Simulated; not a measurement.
# Mo2Se4, PBE: a self-consistent calculation at fixed positions

Program: an electronic-structure code (development build), plane waves with its own PAW datasets. The cell is a known structure type with other elements put in, at an estimated volume. It was generated, and needn't be a real material.

## Input

Lengths are in Å, energies in eV and positions fractional. Keys for the starting density, mixing and convergence are left out.

```yaml
crystal:
  lattice:
    - [0.0, 3.465022, 0.0]
    - [4.760205, -1.732511, 0.0]
    - [-0.788104, 1.732511, -7.063741]
  atoms:
    - { symbol: Mo, position: [0.8452, 0.3922, 0.7018] }
    - { symbol: Mo, position: [0.1548, 0.6078, 0.2982] }
    - { symbol: Se, position: [0.1665, 0.2568, 0.9688] }
    - { symbol: Se, position: [0.8785, 0.7432, 0.0312] }
    - { symbol: Se, position: [0.5933, 0.8021, 0.6067] }
    - { symbol: Se, position: [0.3979, 0.1979, 0.3933] }
kpoints:
  mp_grid: { grid: [6, 4, 3], shift: [0.5, 0.0, 0.0] }
magnetization:
  spin_polarized: false
scf:
  occupations: { method: fermi_dirac }
  lower_state_search: "off"
hamiltonian:
  pseudopotentials: { kind: paw }
  xc: pbe
basis:
  ecutwfc: 420
```

## Result

- Free energy: -31788.5573 eV per cell, -5298.0929 eV per atom (its zero depends on the PAW datasets)
- Energy extrapolated to zero smearing: -31788.4649 eV per cell
- Valence electrons: 92
- k-points at the start of the run: 36
- Spin: not polarised

Electrons near each atom are the smooth valence density's integral over a sphere (radii in Å: Mo 1.40, Se 1.40). The spheres may overlap, only waves up to 11 Å⁻¹ are summed, and the values aren't ionic charges.

| Atom | Electrons |
|---|---|
| Mo 1 | 12.43 |
| Mo 2 | 12.43 |
| Se 3 | 15.05 |
| Se 4 | 15.05 |
| Se 5 | 14.99 |
| Se 6 | 14.99 |

Long-wave Fourier components of the smooth valence density, as its integral over the cell times exp(-iG·r), in electrons:

| h k l | d, Å | Re | Im |
|---|---|---|---|
| 0 0 1 | 7.064 | -1.58 | 0.00 |
| 0 1 0 | 4.731 | -9.27 | 0.00 |
| 0 1 -1 | 4.149 | -4.73 | 0.00 |
| 0 1 1 | 3.744 | -1.37 | 0.00 |
| 0 0 2 | 3.532 | 12.7 | 0.00 |
| 1 0 0 | 3.197 | 4.57 | -2.46 |
| 1 -1 1 | 3.197 | 4.57 | -2.46 |
| 1 0 1 | 3.145 | 7.65 | -2.21 |
| 1 -1 0 | 3.145 | 7.65 | -2.21 |
| 0 1 -2 | 2.994 | -12.3 | 0.00 |
| 1 0 -1 | 2.726 | 37.9 | -0.72 |
| 1 -1 2 | 2.726 | 37.9 | -0.72 |
| 0 1 2 | 2.691 | 30.9 | 0.00 |
| 1 0 2 | 2.630 | 24.5 | -2.22 |

This state isn't known to be the ground state.
